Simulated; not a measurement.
# Pd6Ir2, PBE: a self-consistent calculation at fixed positions

Program: an electronic-structure code (development build), plane waves with its own PAW datasets. The cell is a known structure type with other elements put in, at an estimated volume. It was generated, and needn't be a real material.

## Input

Lengths are in Å, energies in eV and positions fractional. Keys for the starting density, mixing and convergence are left out.

```yaml
crystal:
  lattice:
    - [4.92869419, 0.0, 0.0]
    - [0.0, 4.92869419, 0.0]
    - [0.0, 0.0, 4.92869419]
  atoms:
    - { symbol: Pd, position: [0.25, 0.0, 0.5], spin: 1, spin_axis: [0.43298, -0.70479, 0.56196] }
    - { symbol: Pd, position: [0.5, 0.75, 0.0], spin: 1, spin_axis: [-0.59545, 0.62659, -0.50281] }
    - { symbol: Pd, position: [0.75, 0.0, 0.5], spin: 1, spin_axis: [0.27103, -0.29179, -0.91728] }
    - { symbol: Pd, position: [0.5, 0.25, 0.0], spin: 1, spin_axis: [0.86333, -0.03149, 0.50366] }
    - { symbol: Pd, position: [0.0, 0.5, 0.75], spin: 1, spin_axis: [0.49114, -0.11638, -0.86327] }
    - { symbol: Pd, position: [0.0, 0.5, 0.25], spin: 1, spin_axis: [-0.2091, -0.07085, 0.97533] }
    - { symbol: Ir, position: [0.0, 0.0, 0.0], spin: 1, spin_axis: [0.38062, 0.92366, -0.0446] }
    - { symbol: Ir, position: [0.5, 0.5, 0.5], spin: 1, spin_axis: [-0.48082, -0.78745, -0.38567] }
kpoints:
  mp_grid: { grid: [4, 4, 4], shift: [0.0, 0.0, 0.0] }
magnetization:
  noncollinear: true
  spin_orbit: false
scf:
  occupations: { method: fermi_dirac }
hamiltonian:
  pseudopotentials: { kind: paw }
  xc: pbe
basis:
  ecutwfc: 420
```

## Result

- Free energy: -65705.3982 eV per cell, -8213.1748 eV per atom (its zero depends on the PAW datasets)
- Energy extrapolated to zero smearing: -65705.1346 eV per cell
- Valence electrons: 142
- k-points at the start of the run: 64
- Spin: spinor wavefunctions, with every site's spin moment under 0.01 μB

Electrons near each atom are the smooth valence density's integral over a sphere (radii in Å: Pd 1.40, Ir 1.40). The spheres may overlap, only waves up to 11 Å⁻¹ are summed, and the values aren't ionic charges.

| Atom | Electrons |
|---|---|
| Pd 1 | 17.47 |
| Pd 2 | 17.47 |
| Pd 3 | 17.47 |
| Pd 4 | 17.47 |
| Pd 5 | 17.47 |
| Pd 6 | 17.47 |
| Ir 7 | 15.86 |
| Ir 8 | 15.86 |

Long-wave Fourier components of the smooth valence density, as its integral over the cell times exp(-iG·r), in electrons:

| h k l | d, Å | Re | Im |
|---|---|---|---|
| 0 1 1 | 3.485 | -3.25 | 0.00 |
| 0 1 -1 | 3.485 | -3.25 | 0.00 |
| 1 0 1 | 3.485 | -3.25 | 0.00 |
| 1 0 -1 | 3.485 | -3.25 | 0.00 |
| 1 1 0 | 3.485 | -3.25 | 0.00 |
| 1 -1 0 | 3.485 | -3.25 | 0.00 |
| 0 0 2 | 2.464 | 35.0 | 0.00 |
| 0 2 0 | 2.464 | 35.0 | 0.00 |
| 2 0 0 | 2.464 | 35.0 | 0.00 |
| 0 1 2 | 2.204 | 33.9 | 0.00 |
| 0 1 -2 | 2.204 | 33.9 | 0.00 |
| 0 2 1 | 2.204 | -33.9 | 0.00 |
| 0 2 -1 | 2.204 | -33.9 | 0.00 |
| 1 0 2 | 2.204 | -33.9 | 0.00 |

This state isn't known to be the ground state.
